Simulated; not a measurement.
# O8Re2Tl2, a composed functional: a self-consistent calculation at fixed positions

Program: an electronic-structure code (development build), plane waves with its own PAW datasets. The cell is a known structure type with other elements put in, at an estimated volume. It was generated, and needn't be a real material.

## Input

Lengths are in Å, energies in eV and positions fractional. Keys for the starting density, mixing and convergence are left out.

```yaml
crystal:
  lattice:
    - [3.804212, 0.0, 0.0]
    - [1.902106, -7.389427, 0.0]
    - [0.0, 0.0, -5.483853]
  atoms:
    - { symbol: O, position: [0.188, 0.624, 0.515] }
    - { symbol: O, position: [0.812, 0.376, 0.015] }
    - { symbol: O, position: [0.812, 0.376, 0.485] }
    - { symbol: O, position: [0.188, 0.624, 0.985] }
    - { symbol: Re, position: [0.0839, 0.8322, 0.75] }
    - { symbol: Re, position: [0.9161, 0.1678, 0.25] }
    - { symbol: Tl, position: [0.312, 0.376, 0.75] }
    - { symbol: Tl, position: [0.688, 0.624, 0.25] }
    - { symbol: O, position: [0.591, 0.818, 0.75] }
    - { symbol: O, position: [0.409, 0.182, 0.25] }
    - { symbol: O, position: [0.0, 0.0, 0.0] }
    - { symbol: O, position: [0.0, 0.0, 0.5] }
kpoints:
  mp_grid: { grid: [5, 3, 4], shift: [0.0, 0.0, 0.0] }
magnetization:
  spin_polarized: false
scf:
  occupations: { method: tetrahedron }
  lower_state_search: "off"
hamiltonian:
  pseudopotentials: { kind: paw }
  xc: { exchange: { rpbe: 0.58, b88: 0.42 }, correlation: lyp }
total_charge: 1
basis:
  ecutwfc: 420
```

## Result

- Free energy: -49231.0278 eV per cell, -4102.5857 eV per atom (its zero depends on the PAW datasets)
- Valence electrons: 103
- k-points at the start of the run: 24
- Spin: not polarised

Electrons near each atom are the smooth valence density's integral over a sphere (radii in Å: O 0.95, Re 1.40, Tl 1.40). The spheres may overlap, only waves up to 11 Å⁻¹ are summed, and the values aren't ionic charges.

| Atom | Electrons |
|---|---|
| O 1 | 5.64 |
| O 2 | 5.64 |
| O 3 | 5.64 |
| O 4 | 5.64 |
| Re 5 | 14.58 |
| Re 6 | 14.58 |
| Tl 7 | 11.14 |
| Tl 8 | 11.14 |
| O 9 | 5.77 |
| O 10 | 5.77 |
| O 11 | 5.83 |
| O 12 | 5.83 |

Long-wave Fourier components of the smooth valence density, as its integral over the cell times exp(-iG·r), in electrons:

| h k l | d, Å | Re | Im |
|---|---|---|---|
| 0 1 0 | 7.389 | -3.41 | 0.00 |
| 0 1 1 | 4.404 | -16.5 | 0.00 |
| 0 1 -1 | 4.404 | 16.5 | 0.00 |
| 0 2 0 | 3.695 | -5.96 | 0.00 |
| 1 0 0 | 3.684 | 19.3 | 0.00 |
| 1 1 0 | 3.684 | 19.3 | 0.00 |
| 0 2 1 | 3.064 | -33.2 | 0.00 |
| 0 2 -1 | 3.064 | 33.2 | 0.00 |
| 1 0 1 | 3.058 | 17.8 | 0.00 |
| 1 0 -1 | 3.058 | -17.8 | 0.00 |
| 1 1 1 | 3.058 | -17.8 | 0.00 |
| 1 1 -1 | 3.058 | 17.8 | 0.00 |
| 1 2 0 | 3.011 | 6.22 | 0.00 |
| 1 -1 0 | 3.011 | 6.22 | 0.00 |

This state isn't known to be the ground state.
